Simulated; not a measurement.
# YSi2, a composed functional: a self-consistent calculation at fixed positions

Program: an electronic-structure code (development build), plane waves with its own PAW datasets. The cell is strained, with displaced atoms. It was generated, and needn't be a real material.

## Input

Lengths are in Å, energies in eV and positions fractional. Keys for the starting density, mixing and convergence are left out.

```yaml
crystal:
  lattice:
    - [3.836425, 0.019208, -0.061741]
    - [-1.901578, 3.448808, 0.015967]
    - [-0.066738, -0.018601, 4.065652]
  atoms:
    - { symbol: "Y", position: [0.998027, 0.012368, 0.000603] }
    - { symbol: Si, position: [0.341104, 0.683232, 0.504854] }
    - { symbol: Si, position: [0.656272, 0.330617, 0.500817] }
kpoints:
  mp_grid: { grid: [3, 3, 3], shift: [0, 0, 0] }
magnetization:
  spin_polarized: false
scf:
  occupations: { method: fermi_dirac }
hamiltonian:
  pseudopotentials: { kind: paw }
  xc: { preset: r2scan0, exx: 0.185 }
basis:
  ecutwfc: 500
```

## Result

The hybrid ran on the mesh above. Its free energy and density were then corrected to a 5×5×5 mesh, by adding the change that an r2SCAN run showed between the two meshes.

- Free energy: -5138.8243 eV per cell, -1712.9414 eV per atom (its zero depends on the PAW datasets)
- Valence electrons: 19
- k-points at the start of the run: 14
- Spin: not polarised

Electrons near each atom are the smooth valence density's integral over a sphere (radii in Å: Y 1.40, Si 1.40). The spheres may overlap, only waves up to 11 Å⁻¹ are summed, and the values aren't ionic charges.

| Atom | Electrons |
|---|---|
| Y 1 | 8.94 |
| Si 2 | 3.86 |
| Si 3 | 3.86 |

Long-wave Fourier components of the smooth valence density, as its integral over the cell times exp(-iG·r), in electrons:

| h k l | d, Å | Re | Im |
|---|---|---|---|
| 0 0 1 | 4.064 | 2.93 | 0.05 |
| 0 1 0 | 3.458 | 4.72 | -0.42 |
| 1 0 0 | 3.368 | 4.31 | 0.06 |
| 1 -1 0 | 3.340 | 4.40 | 0.46 |
| 0 1 -1 | 2.645 | 5.05 | -0.34 |
| 1 0 -1 | 2.636 | 5.17 | 0.09 |
| 0 1 1 | 2.623 | 4.92 | -0.39 |
| 1 -1 -1 | 2.611 | 5.02 | 0.46 |
| 1 0 1 | 2.552 | 4.87 | 0.03 |
| 1 -1 1 | 2.550 | 4.73 | 0.38 |
| 0 0 2 | 2.032 | 2.94 | -0.03 |
| 1 1 0 | 1.984 | 2.79 | -0.18 |
| 1 -2 0 | 1.968 | 2.65 | 0.45 |
| 2 -1 0 | 1.917 | 2.39 | 0.25 |

This state isn't known to be the ground state.
